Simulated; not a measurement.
# Ir6Hf2B8, PBE: a self-consistent calculation at fixed positions

Program: an electronic-structure code (development build), plane waves with its own PAW datasets. The cell is a slab in vacuum. It was generated, and needn't be a real material.

## Input

Lengths are in Å, energies in eV and positions fractional. Keys for the starting density, mixing and convergence are left out.

```yaml
crystal:
  lattice:
    - [8.400837, 0.0, 0.0]
    - [-3.451559, 6.704409, 0.0]
    - [0.0, 0.0, 19.72997877]
  atoms:
    - { symbol: Ir, position: [0.167196, 0.390635, 0.49235359] }
    - { symbol: Ir, position: [0.818443, 0.101639, 0.46693361] }
    - { symbol: Ir, position: [0.853008, 0.814354, 0.55239207] }
    - { symbol: Ir, position: [0.965023, 0.699973, 0.43485752] }
    - { symbol: Ir, position: [0.322986, 0.97772, 0.46979068] }
    - { symbol: Ir, position: [0.478709, 0.301614, 0.52266447] }
    - { symbol: Hf, position: [0.486348, 0.732154, 0.52742029] }
    - { symbol: Hf, position: [0.853774, 0.428, 0.5518446] }
    - { symbol: B, position: [0.037842, 0.989591, 0.4589733] }
    - { symbol: B, position: [0.162879, 0.081184, 0.54365456] }
    - { symbol: B, position: [0.433768, 0.444167, 0.43081648] }
    - { symbol: B, position: [0.95851, 0.400831, 0.43439601] }
    - { symbol: B, position: [0.780189, 0.04546, 0.56918352] }
    - { symbol: B, position: [0.713896, 0.616026, 0.48797281] }
    - { symbol: B, position: [0.162266, 0.641644, 0.49567269] }
    - { symbol: B, position: [0.590398, 0.115103, 0.51936072] }
kpoints:
  mp_grid: { grid: [3, 3, 1], shift: [0.0, 0.0, 0.0] }
magnetization:
  spin_polarized: false
scf:
  occupations: { method: fermi_dirac }
  lower_state_search: "off"
hamiltonian:
  pseudopotentials: { kind: paw }
  xc: pbe
efield:
  axis: 3
  dipole_correction: true
basis:
  ecutwfc: 420
```

## Result

- Free energy: -104287.8813 eV per cell, -6517.9926 eV per atom (its zero depends on the PAW datasets)
- Energy extrapolated to zero smearing: -104287.6863 eV per cell
- Valence electrons: 178
- k-points at the start of the run: 5
- Spin: not polarised

Electrons near each atom are the smooth valence density's integral over a sphere (radii in Å: Ir 1.40, Hf 1.40, B 1.15). The spheres may overlap, only waves up to 11 Å⁻¹ are summed, and the values aren't ionic charges.

| Atom | Electrons |
|---|---|
| Ir 1 | 16.19 |
| Ir 2 | 16.15 |
| Ir 3 | 16.21 |
| Ir 4 | 16.12 |
| Ir 5 | 15.98 |
| Ir 6 | 16.17 |
| Hf 7 | 23.78 |
| Hf 8 | 23.89 |
| B 9 | 2.82 |
| B 10 | 2.46 |
| B 11 | 2.28 |
| B 12 | 2.84 |
| B 13 | 2.80 |
| B 14 | 3.10 |
| B 15 | 3.06 |
| B 16 | 3.03 |

Long-wave Fourier components of the smooth valence density, as its integral over the cell times exp(-iG·r), in electrons:

| h k l | d, Å | Re | Im |
|---|---|---|---|
| 0 0 1 | 19.730 | -170 | 5.18 |
| 0 0 2 | 9.865 | 146 | -10.1 |
| 1 0 0 | 7.469 | 10.1 | 18.5 |
| 1 0 1 | 6.985 | -17.0 | -21.5 |
| 1 0 -1 | 6.985 | 1.39 | -11.1 |
| 1 -1 0 | 6.759 | -7.89 | -2.07 |
| 0 1 0 | 6.704 | -10.6 | 8.30 |
| 0 0 3 | 6.577 | -113 | 14.4 |
| 1 -1 1 | 6.394 | 4.95 | 1.93 |
| 1 -1 -1 | 6.394 | 10.1 | -0.71 |
| 0 1 1 | 6.348 | 10.6 | -12.6 |
| 0 1 -1 | 6.348 | 9.15 | -1.74 |
| 1 0 2 | 5.955 | 18.3 | 20.0 |
| 1 0 -2 | 5.955 | -15.2 | 0.48 |

This state isn't known to be the ground state.
